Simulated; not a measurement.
# CsIO3, Hartree-Fock: a self-consistent calculation at fixed positions

Program: an electronic-structure code (development build), plane waves with its own PAW datasets. The cell matches entry 4002889 of the Crystallography Open Database, at 1.002 times its volume per atom.

## Input

Lengths are in Å, energies in eV and positions fractional. Keys for the starting density, mixing and convergence are left out.

```yaml
crystal:
  lattice:
    - [3.305229, 1.908277, 2.697857]
    - [-3.305229, 1.908277, 2.697857]
    - [0.0, -3.816553, 2.697857]
  atoms:
    - { symbol: Cs, position: [0.3119, 0.3119, 0.3119] }
    - { symbol: I, position: [0.8033, 0.8033, 0.8033] }
    - { symbol: O, position: [0.8117, 0.3986, 0.8117] }
    - { symbol: O, position: [0.8117, 0.8117, 0.3986] }
    - { symbol: O, position: [0.3986, 0.8117, 0.8117] }
kpoints:
  mp_grid: { grid: [2, 2, 2], shift: [0, 0, 0] }
magnetization:
  spin_polarized: false
scf:
  occupations: { method: gaussian, width: 0.0357 }
hamiltonian:
  pseudopotentials: { kind: paw }
  xc: hf
basis:
  ecutwfc: 420
```

## Result

The hybrid ran on the mesh above. Its free energy and density were then corrected to a 4×4×4 mesh, by adding the change that a PBE run showed between the two meshes.

- Free energy: -14728.8346 eV per cell, -2945.7669 eV per atom (its zero depends on the PAW datasets)
- Valence electrons: 44
- k-points at the start of the run: 4
- Spin: not polarised

Electrons near each atom are the smooth valence density's integral over a sphere (radii in Å: Cs 1.40, I 1.40, O 0.95). The spheres may overlap, only waves up to 11 Å⁻¹ are summed, and the values aren't ionic charges.

| Atom | Electrons |
|---|---|
| Cs 1 | 6.69 |
| I 2 | 15.37 |
| O 3 | 5.75 |
| O 4 | 5.75 |
| O 5 | 5.75 |

Long-wave Fourier components of the smooth valence density, as the integral over the cell of the density times exp(-iG·r), in electrons:

| h k l | d, Å | Re | Im |
|---|---|---|---|
| 0 0 1 | 4.674 | 1.85 | 13.9 |
| 0 1 0 | 4.674 | 1.85 | 13.9 |
| 1 0 0 | 4.674 | 1.85 | 13.9 |
| 0 1 -1 | 3.305 | 10.6 | 0.00 |
| 1 0 -1 | 3.305 | 10.6 | 0.00 |
| 1 -1 0 | 3.305 | 10.6 | 0.00 |
| 0 1 1 | 3.304 | -11.7 | 2.93 |
| 1 0 1 | 3.304 | -11.7 | 2.93 |
| 1 1 0 | 3.304 | -11.7 | 2.93 |
| 1 1 -1 | 2.699 | -4.02 | -2.84 |
| 1 -1 1 | 2.699 | -4.02 | -2.84 |
| 1 -1 -1 | 2.699 | -4.02 | 2.84 |
| 1 1 1 | 2.698 | 7.24 | -5.60 |
| 0 0 2 | 2.337 | -11.0 | 14.7 |

This state isn't known to be the ground state.
